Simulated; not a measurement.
# Pb3Tb, PBE: a self-consistent calculation at fixed positions

Program: an electronic-structure code (development build), plane waves with its own PAW datasets. The cell is strained, with displaced atoms. It was generated, and needn't be a real material.

## Input

Lengths are in Å, energies in eV and positions fractional. Keys for the starting density, mixing and convergence are left out.

```yaml
crystal:
  lattice:
    - [4.683618, 0.006283, -0.031389]
    - [0.006283, 4.639273, -0.016531]
    - [-0.031389, -0.016531, 4.691988]
  atoms:
    - { symbol: Pb, position: [0.022991, 0.514267, 0.512489] }
    - { symbol: Pb, position: [0.487944, 0.01611, 0.501196] }
    - { symbol: Pb, position: [0.482691, 0.47531, 0.989713] }
    - { symbol: Tb, position: [0.000441, 0.998374, 0.97441] }
kpoints:
  mp_grid: { grid: [4, 4, 4], shift: [0.5, 0.0, 0.0] }
magnetization:
  spin_polarized: true
scf:
  occupations: { method: fermi_dirac }
hamiltonian:
  pseudopotentials: { kind: paw }
  xc: pbe
basis:
  ecutwfc: 420
```

## Result

- Free energy: -45663.7195 eV per cell, -11415.9299 eV per atom (its zero depends on the PAW datasets)
- Energy extrapolated to zero smearing: -45663.6143 eV per cell
- Valence electrons: 61
- k-points at the start of the run: 32
- Spin: collinear
- Total spin moment of the cell: about 5.6 μB

Electrons near each atom are the smooth valence density's integral over a sphere (radii in Å: Pb 1.40, Tb 1.40). The spheres may overlap, only waves up to 11 Å⁻¹ are summed, and the values aren't ionic charges. The spin moments are the program's own, from other spheres that don't overlap.

| Atom | Electrons | Spin moment, μB |
|---|---|---|
| Pb 1 | 12.17 | -0.03 |
| Pb 2 | 12.16 | -0.02 |
| Pb 3 | 12.16 | -0.02 |
| Tb 4 | 16.84 | 5.68 |

Long-wave Fourier components of the smooth valence density, as its integral over the cell times exp(-iG·r), in electrons:

| h k l | d, Å | Re | Im |
|---|---|---|---|
| 0 0 1 | 4.692 | 4.28 | 4.00 |
| 1 0 0 | 4.683 | 4.44 | -3.49 |
| 0 1 0 | 4.639 | 4.56 | -1.58 |
| 1 0 -1 | 3.337 | 3.94 | -1.20 |
| 0 1 -1 | 3.311 | 4.03 | -1.95 |
| 1 1 0 | 3.300 | 4.03 | 4.32 |
| 1 0 1 | 3.293 | 4.23 | 2.90 |
| 1 -1 0 | 3.292 | 4.21 | -1.55 |
| 0 1 1 | 3.287 | 4.02 | -0.15 |
| 1 1 -1 | 2.718 | 30.4 | -1.48 |
| 1 -1 -1 | 2.700 | 30.2 | -1.21 |
| 1 -1 1 | 2.689 | 30.1 | 1.91 |
| 1 1 1 | 2.681 | 29.4 | 1.64 |
| 0 0 2 | 2.346 | 25.1 | 2.71 |

This state isn't known to be the ground state. An open f shell has many self-consistent states, and a run often ends in a higher one.
